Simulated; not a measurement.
# Ni2Si2Yb, PBE: a self-consistent calculation at fixed positions

Program: an electronic-structure code (development build), plane waves with its own PAW datasets. The cell is strained, with displaced atoms. It was generated, and needn't be a real material.

## Input

Lengths are in Å, energies in eV and positions fractional. Keys for the starting density, mixing and convergence are left out.

```yaml
crystal:
  lattice:
    - [-0.018372, 3.854642, 0.005523]
    - [3.964739, -0.018372, 0.037401]
    - [1.927569, 1.9114, -4.814097]
  atoms:
    - { symbol: Ni, position: [0.768143, 0.244523, 0.461343] }
    - { symbol: Ni, position: [0.230714, 0.747684, 0.52161] }
    - { symbol: Si, position: [0.375194, 0.375144, 0.220112] }
    - { symbol: Si, position: [0.632728, 0.658881, 0.74281] }
    - { symbol: Yb, position: [0.046326, 0.973128, 0.976328] }
kpoints:
  mp_grid: { grid: [5, 5, 4], shift: [0.0, 0.0, 0.5] }
magnetization:
  spin_polarized: true
scf:
  occupations: { method: fermi_dirac }
hamiltonian:
  pseudopotentials: { kind: paw }
  xc: pbe
basis:
  ecutwfc: 420
```

## Result

- Free energy: -26749.2111 eV per cell, -5349.8422 eV per atom (its zero depends on the PAW datasets)
- Energy extrapolated to zero smearing: -26749.1196 eV per cell
- Valence electrons: 68
- k-points at the start of the run: 50
- Spin: collinear, with every site's spin moment under 0.01 μB

Electrons near each atom are the smooth valence density's integral over a sphere (radii in Å: Ni 1.38, Si 1.40, Yb 1.40). The spheres may overlap, only waves up to 11 Å⁻¹ are summed, and the values aren't ionic charges.

| Atom | Electrons |
|---|---|
| Ni 1 | 18.01 |
| Ni 2 | 18.02 |
| Si 3 | 3.78 |
| Si 4 | 3.96 |
| Yb 5 | 22.16 |

Long-wave Fourier components of the smooth valence density, as its integral over the cell times exp(-iG·r), in electrons:

| h k l | d, Å | Re | Im |
|---|---|---|---|
| 0 0 1 | 4.835 | -11.0 | 1.38 |
| 0 1 0 | 3.692 | 16.2 | 3.36 |
| 0 1 1 | 3.644 | 8.58 | 5.23 |
| 1 0 0 | 3.584 | 18.5 | -5.14 |
| 1 0 1 | 3.577 | 17.4 | -2.70 |
| 1 -1 0 | 2.777 | -10.3 | -6.23 |
| 1 1 1 | 2.751 | -8.77 | -1.75 |
| 0 1 -1 | 2.524 | 19.9 | -0.02 |
| 0 1 2 | 2.478 | 22.6 | 7.75 |
| 1 0 -1 | 2.476 | 6.26 | -5.86 |
| 1 0 2 | 2.469 | 8.61 | -0.50 |
| 1 -1 1 | 2.419 | 37.5 | -3.54 |
| 0 0 2 | 2.417 | 34.8 | 6.29 |
| 1 1 0 | 2.406 | 37.7 | -1.02 |

This state isn't known to be the ground state.
